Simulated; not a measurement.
# Ag2O4La2, r2SCAN: a self-consistent calculation at fixed positions

Program: an electronic-structure code (development build), plane waves with its own PAW datasets. The cell is a known structure type with other elements put in, then strained and with its atoms displaced. It was generated, and needn't be a real material.

## Input

Lengths are in Å, energies in eV and positions fractional. Keys for the starting density, mixing and convergence are left out.

```yaml
crystal:
  lattice:
    - [3.74352, -0.005886, -0.000607]
    - [-0.005886, 3.727971, 0.012242]
    - [-0.001567, 0.031603, 9.665276]
  atoms:
    - { symbol: Ag, position: [0.750945, 0.248971, 0.999887] }
    - { symbol: Ag, position: [0.242463, 0.751292, 0.001926] }
    - { symbol: O, position: [0.244352, 0.258406, 0.175386] }
    - { symbol: O, position: [0.751011, 0.752701, 0.826718] }
    - { symbol: La, position: [0.238144, 0.251243, 0.730429] }
    - { symbol: La, position: [0.753153, 0.74518, 0.2698] }
    - { symbol: O, position: [0.761517, 0.240059, 0.500469] }
    - { symbol: O, position: [0.247695, 0.747284, 0.49743] }
kpoints:
  mp_grid: { grid: [5, 5, 2], shift: [0.5, 0.0, 0.0] }
magnetization:
  spin_polarized: false
scf:
  occupations: { method: cold, width: 0.0298 }
  lower_state_search: "off"
hamiltonian:
  pseudopotentials: { kind: paw }
  xc: r2scan
basis:
  ecutwfc: 500
```

## Result

- Free energy: -30010.9802 eV per cell, -3751.3725 eV per atom (its zero depends on the PAW datasets)
- Energy extrapolated to zero smearing: -30010.9796 eV per cell
- Valence electrons: 84
- k-points at the start of the run: 26
- Spin: not polarised

Electrons near each atom are the smooth valence density's integral over a sphere (radii in Å: Ag 1.40, O 0.95, La 1.40). The spheres may overlap, only waves up to 11 Å⁻¹ are summed, and the values aren't ionic charges.

| Atom | Electrons |
|---|---|
| Ag 1 | 18.26 |
| Ag 2 | 18.26 |
| O 3 | 5.56 |
| O 4 | 5.56 |
| La 5 | 8.01 |
| La 6 | 8.01 |
| O 7 | 5.35 |
| O 8 | 5.35 |

Long-wave Fourier components of the smooth valence density, as its integral over the cell times exp(-iG·r), in electrons:

| h k l | d, Å | Re | Im |
|---|---|---|---|
| 0 0 1 | 9.665 | 27.4 | -0.32 |
| 0 0 2 | 4.833 | 23.4 | -0.11 |
| 1 0 0 | 3.744 | 1.93 | 0.02 |
| 0 1 0 | 3.728 | 0.06 | 0.01 |
| 1 0 -1 | 3.491 | -0.43 | -0.06 |
| 1 0 1 | 3.490 | 1.13 | 0.21 |
| 0 1 1 | 3.486 | 1.27 | 0.47 |
| 0 1 -1 | 3.470 | -1.35 | -0.38 |
| 0 0 3 | 3.222 | 10.9 | -0.46 |
| 0 1 2 | 2.961 | -8.25 | 0.32 |
| 1 0 -2 | 2.960 | 9.73 | 0.26 |
| 1 0 2 | 2.959 | -8.59 | -0.07 |
| 0 1 -2 | 2.942 | 9.45 | -0.13 |
| 1 -1 0 | 2.646 | -16.3 | 0.57 |

This state isn't known to be the ground state.
